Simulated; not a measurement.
# I3F6Tl, PBE: a self-consistent calculation at fixed positions

Program: an electronic-structure code (development build), plane waves with its own PAW datasets. The cell is a slab in vacuum. It was generated, and needn't be a real material.

## Input

Lengths are in Å, energies in eV and positions fractional. Keys for the starting density, mixing and convergence are left out.

```yaml
crystal:
  lattice:
    - [6.777061, 0.0, 0.0]
    - [-0.07349, 6.678973, 0.0]
    - [0.0, 0.0, 18.27023622]
  atoms:
    - { symbol: I, position: [0.567036, 0.581504, 0.4090144] }
    - { symbol: F, position: [0.863142, 0.302492, 0.41156135] }
    - { symbol: F, position: [0.27958, 0.873073, 0.4100265] }
    - { symbol: I, position: [0.56168, 0.088693, 0.53962984] }
    - { symbol: I, position: [0.058562, 0.591104, 0.5381325] }
    - { symbol: F, position: [0.205969, 0.220117, 0.47971492] }
    - { symbol: F, position: [0.709956, 0.736552, 0.58178216] }
    - { symbol: F, position: [0.414087, 0.456411, 0.5909856] }
    - { symbol: F, position: [0.926796, 0.931917, 0.48641463] }
    - { symbol: Tl, position: [0.06253, 0.070974, 0.40993597] }
kpoints:
  mp_grid: { grid: [3, 3, 1], shift: [0.5, 0.5, 0.0] }
magnetization:
  spin_polarized: false
scf:
  occupations: { method: fermi_dirac }
hamiltonian:
  pseudopotentials: { kind: paw }
  xc: pbe
basis:
  ecutwfc: 420
efield:
  axis: 3
  dipole_correction: true
  amplitude: 0.053
```

## Result

- Free energy: -38820.4822 eV per cell, -3882.0482 eV per atom (its zero depends on the PAW datasets)
- Energy extrapolated to zero smearing: -38820.2934 eV per cell
- Valence electrons: 106
- k-points at the start of the run: 5
- Spin: not polarised

Electrons near each atom are the smooth valence density's integral over a sphere (radii in Å: I 1.40, F 0.96, Tl 1.40). The spheres may overlap, only waves up to 11 Å⁻¹ are summed, and the values aren't ionic charges.

| Atom | Electrons |
|---|---|
| I 1 | 14.81 |
| F 2 | 6.62 |
| F 3 | 6.65 |
| I 4 | 14.65 |
| I 5 | 14.64 |
| F 6 | 6.74 |
| F 7 | 6.46 |
| F 8 | 6.45 |
| F 9 | 6.72 |
| Tl 10 | 11.89 |

Long-wave Fourier components of the smooth valence density, as its integral over the cell times exp(-iG·r), in electrons:

| h k l | d, Å | Re | Im |
|---|---|---|---|
| 0 0 1 | 18.270 | -94.7 | -9.37 |
| 0 0 2 | 9.135 | 65.2 | 13.4 |
| 1 0 0 | 6.777 | -0.02 | 0.29 |
| 0 1 0 | 6.679 | -0.33 | 2.35 |
| 1 0 1 | 6.354 | -3.07 | -4.35 |
| 1 0 -1 | 6.354 | 0.47 | 4.49 |
| 0 1 1 | 6.273 | -3.12 | -5.40 |
| 0 1 -1 | 6.273 | 1.30 | 2.31 |
| 0 0 3 | 6.090 | -28.4 | -9.95 |
| 1 0 2 | 5.443 | 7.98 | 6.66 |
| 1 0 -2 | 5.443 | 1.35 | -8.71 |
| 0 1 2 | 5.392 | 8.16 | 6.12 |
| 0 1 -2 | 5.392 | -0.06 | -7.14 |
| 1 -1 0 | 4.783 | 10.7 | -0.86 |

This state isn't known to be the ground state.
